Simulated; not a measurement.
# Hg2Ca2Bi, PBEsol: a self-consistent calculation at fixed positions

Program: an electronic-structure code (development build), plane waves with its own PAW datasets. The cell is a crystal's, with a point defect. It was generated, and needn't be a real material.

## Input

Lengths are in Å, energies in eV and positions fractional. Keys for the starting density, mixing and convergence are left out.

```yaml
crystal:
  lattice:
    - [4.918337, -0.015446, -0.061588]
    - [-2.472545, 4.294795, 0.05193]
    - [-0.092426, 0.036626, 7.419229]
  atoms:
    - { symbol: Hg, position: [0.312993, 0.670212, 0.259437] }
    - { symbol: Hg, position: [0.671308, 0.328369, 0.73741] }
    - { symbol: Ca, position: [0.03461, 0.042577, 0.98686] }
    - { symbol: Ca, position: [0.986946, 0.997603, 0.486006] }
    - { symbol: Bi, position: [0.680484, 0.331924, 0.268947] }
kpoints:
  mp_grid: { grid: [4, 4, 3], shift: [0.0, 0.5, 0.0] }
magnetization:
  spin_polarized: false
scf:
  occupations: { method: fermi_dirac }
  lower_state_search: "off"
hamiltonian:
  pseudopotentials: { kind: paw }
  xc: pbesol
basis:
  ecutwfc: 420
```

## Result

- Free energy: -43166.9651 eV per cell, -8633.3930 eV per atom (its zero depends on the PAW datasets)
- Energy extrapolated to zero smearing: -43166.9101 eV per cell
- Valence electrons: 75
- k-points at the start of the run: 24
- Spin: not polarised

Electrons near each atom are the smooth valence density's integral over a sphere (radii in Å: Hg 1.40, Ca 1.40, Bi 1.40). The spheres may overlap, only waves up to 11 Å⁻¹ are summed, and the values aren't ionic charges.

| Atom | Electrons |
|---|---|
| Hg 1 | 18.73 |
| Hg 2 | 18.53 |
| Ca 3 | 8.33 |
| Ca 4 | 8.41 |
| Bi 5 | 13.01 |

Long-wave Fourier components of the smooth valence density, as its integral over the cell times exp(-iG·r), in electrons:

| h k l | d, Å | Re | Im |
|---|---|---|---|
| 0 0 1 | 7.417 | -4.15 | -13.2 |
| 0 1 0 | 4.287 | -6.33 | -11.1 |
| 1 -1 0 | 4.277 | -10.5 | -8.65 |
| 1 0 0 | 4.254 | -4.05 | 8.01 |
| 1 -1 -1 | 3.748 | -13.8 | -5.49 |
| 0 1 1 | 3.727 | 18.5 | 4.18 |
| 1 0 -1 | 3.717 | 18.5 | -5.84 |
| 0 0 2 | 3.709 | -25.5 | 3.91 |
| 0 1 -1 | 3.696 | -15.9 | -5.30 |
| 1 0 1 | 3.664 | -15.9 | -0.51 |
| 1 -1 1 | 3.663 | 17.3 | 7.51 |
| 1 -1 -2 | 2.839 | 29.8 | 6.06 |
| 1 0 -2 | 2.819 | 21.9 | -7.95 |
| 0 1 2 | 2.818 | 23.7 | 5.99 |

This state isn't known to be the ground state.
